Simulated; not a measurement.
# Sn4O11PBa4, LDA: a self-consistent calculation at fixed positions

Program: an electronic-structure code (development build), plane waves with its own PAW datasets. The cell is a crystal's, with a point defect. It was generated, and needn't be a real material.

## Input

Lengths are in Å, energies in eV and positions fractional. Keys for the starting density, mixing and convergence are left out.

```yaml
crystal:
  lattice:
    - [4.13780658, 4.13780658, 0.0]
    - [-4.13780658, 4.13780658, 0.0]
    - [0.0, 0.0, 8.27561317]
  atoms:
    - { symbol: Sn, position: [0.0, 0.0, 0.0] }
    - { symbol: Sn, position: [0.0, 0.0, 0.5] }
    - { symbol: Sn, position: [0.5, 0.5, 0.0] }
    - { symbol: Sn, position: [0.5, 0.5, 0.5] }
    - { symbol: O, position: [0.25, 0.75, 0.0] }
    - { symbol: O, position: [0.25, 0.75, 0.5] }
    - { symbol: O, position: [0.75, 0.25, 0.0] }
    - { symbol: O, position: [0.75, 0.25, 0.5] }
    - { symbol: O, position: [0.25, 0.25, 0.0] }
    - { symbol: O, position: [0.25, 0.25, 0.5] }
    - { symbol: O, position: [0.75, 0.75, 0.0] }
    - { symbol: O, position: [0.75, 0.75, 0.5] }
    - { symbol: O, position: [0.0, 0.0, 0.25] }
    - { symbol: O, position: [0.0, 0.0, 0.75] }
    - { symbol: O, position: [0.5, 0.5, 0.25] }
    - { symbol: P, position: [0.5, 0.5, 0.75], spin: 1.0 }
    - { symbol: Ba, position: [0.5, 0.0, 0.25] }
    - { symbol: Ba, position: [0.5, 0.0, 0.75] }
    - { symbol: Ba, position: [0.0, 0.5, 0.25] }
    - { symbol: Ba, position: [0.0, 0.5, 0.75] }
kpoints:
  mp_grid: { grid: [3, 3, 2], shift: [0.5, 0.5, 0.0] }
magnetization:
  spin_polarized: true
scf:
  occupations: { method: fermi_dirac }
hamiltonian:
  pseudopotentials: { kind: paw }
  xc: lda
basis:
  ecutwfc: 420
```

## Result

- Free energy: -53479.9630 eV per cell, -2673.9981 eV per atom (its zero depends on the PAW datasets)
- Energy extrapolated to zero smearing: -53479.8943 eV per cell
- Valence electrons: 167
- k-points at the start of the run: 6
- Spin: collinear
- Total spin moment of the cell: about 0.6 μB

Electrons near each atom are the smooth valence density's integral over a sphere (radii in Å: Sn 1.40, O 0.95, P 1.39, Ba 1.40). The spheres may overlap, only waves up to 11 Å⁻¹ are summed, and the values aren't ionic charges. The spin moments are the program's own, from other spheres that don't overlap.

| Atom | Electrons | Spin moment, μB |
|---|---|---|
| Sn 1 | 12.75 | 0.00 |
| Sn 2 | 12.75 | 0.00 |
| Sn 3 | 13.07 | 0.00 |
| Sn 4 | 13.07 | 0.00 |
| O 5 | 5.68 | 0.01 |
| O 6 | 5.68 | 0.01 |
| O 7 | 5.68 | 0.01 |
| O 8 | 5.68 | 0.01 |
| O 9 | 5.68 | 0.01 |
| O 10 | 5.68 | 0.01 |
| O 11 | 5.68 | 0.01 |
| O 12 | 5.68 | 0.01 |
| O 13 | 5.68 | 0.01 |
| O 14 | 5.68 | 0.00 |
| O 15 | 5.68 | 0.01 |
| P 16 | 5.56 | 0.16 |
| Ba 17 | 7.38 | 0.00 |
| Ba 18 | 7.44 | 0.02 |
| Ba 19 | 7.38 | 0.00 |
| Ba 20 | 7.44 | 0.02 |

Long-wave Fourier components of the smooth valence density, as its integral over the cell times exp(-iG·r), in electrons:

| h k l | d, Å | Re | Im |
|---|---|---|---|
| 0 0 1 | 8.276 | 0.00 | -1.37 |
| 0 1 0 | 5.852 | 1.71 | 0.00 |
| 1 0 0 | 5.852 | 1.71 | 0.00 |
| 0 1 1 | 4.778 | 0.00 | 1.93 |
| 0 1 -1 | 4.778 | 0.00 | -1.93 |
| 1 0 1 | 4.778 | 0.00 | 1.93 |
| 1 0 -1 | 4.778 | 0.00 | -1.93 |
| 0 0 2 | 4.138 | 41.3 | 0.00 |
| 1 1 0 | 4.138 | 37.0 | 0.00 |
| 1 -1 0 | 4.138 | 37.0 | 0.00 |
| 1 1 1 | 3.701 | 0.00 | -2.32 |
| 1 1 -1 | 3.701 | 0.00 | 2.32 |
| 1 -1 1 | 3.701 | 0.00 | -2.32 |
| 1 -1 -1 | 3.701 | 0.00 | 2.32 |

This state isn't known to be the ground state.
